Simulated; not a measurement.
# NaC2N2F2, r2SCAN: a self-consistent calculation at fixed positions

Program: an electronic-structure code (development build), plane waves with its own PAW datasets. The system is an isolated atom, molecule or cluster in a periodic box.

## Input

Lengths are in Å, energies in eV and positions fractional. Keys for the starting density, mixing and convergence are left out.

```yaml
crystal:
  lattice:
    - [11.123784, 0.0, 0.0]
    - [0.0, 12.341422, 0.0]
    - [0.0, 0.0, 12.207473]
  atoms:
    - { symbol: Na, position: [0.46018413, 0.605173409, 0.455087762] }
    - { symbol: C, position: [0.453798611, 0.412122174, 0.441050276] }
    - { symbol: "N", position: [0.424999867, 0.305070928, 0.442941654] }
    - { symbol: C, position: [0.388185472, 0.659596467, 0.61650561] }
    - { symbol: "N", position: [0.338464776, 0.694929072, 0.691581608] }
    - { symbol: F, position: [0.367977329, 0.68166918, 0.308418392] }
    - { symbol: F, position: [0.661535224, 0.628449897, 0.437756015] }
kpoints:
  mp_grid: { grid: [1, 1, 1], shift: [0.0, 0.0, 0.0] }
magnetization:
  spin_polarized: true
scf:
  occupations: { method: gaussian, width: 0.0274 }
hamiltonian:
  pseudopotentials: { kind: paw }
  xc: r2scan
basis:
  ecutwfc: 500
```

## Result

- Free energy: -4367.7292 eV per cell, -623.9613 eV per atom (its zero depends on the PAW datasets)
- Energy extrapolated to zero smearing: -4367.7290 eV per cell
- Valence electrons: 41
- k-points at the start of the run: 1
- Spin: collinear
- Total spin moment of the cell: about 3.0 μB

Electrons near each atom are the smooth valence density's integral over a sphere (radii in Å: Na 1.40, C 1.06, N 1.02, F 0.96). The spheres may overlap, only waves up to 11 Å⁻¹ are summed, and the values aren't ionic charges. The spin moments are the program's own, from other spheres that don't overlap.

| Atom | Electrons | Spin moment, μB |
|---|---|---|
| Na 1 | 8.41 | 0.01 |
| C 2 | 3.73 | 0.07 |
| N 3 | 4.69 | 0.29 |
| C 4 | 4.46 | 0.13 |
| N 5 | 5.17 | 0.12 |
| F 6 | 6.41 | 0.67 |
| F 7 | 6.42 | 0.66 |

Long-wave Fourier components of the smooth valence density, as its integral over the cell times exp(-iG·r), in electrons:

| h k l | d, Å | Re | Im |
|---|---|---|---|
| 0 1 0 | 12.341 | -23.1 | 18.0 |
| 0 0 1 | 12.207 | -29.9 | -7.44 |
| 1 0 0 | 11.124 | -30.0 | -11.3 |
| 0 1 1 | 8.679 | 18.8 | -4.57 |
| 0 1 -1 | 8.679 | 17.6 | -14.8 |
| 1 1 0 | 8.263 | 22.4 | -6.76 |
| 1 -1 0 | 8.263 | 12.6 | 14.6 |
| 1 0 1 | 8.222 | 24.0 | 11.0 |
| 1 0 -1 | 8.222 | 21.7 | -1.82 |
| 1 1 1 | 6.843 | -14.8 | 2.88 |
| 1 1 -1 | 6.843 | -12.4 | 5.80 |
| 1 -1 1 | 6.843 | -14.9 | -14.0 |
| 1 -1 -1 | 6.843 | -14.8 | -0.30 |
| 0 2 0 | 6.171 | -9.58 | -19.7 |

This state isn't known to be the ground state.
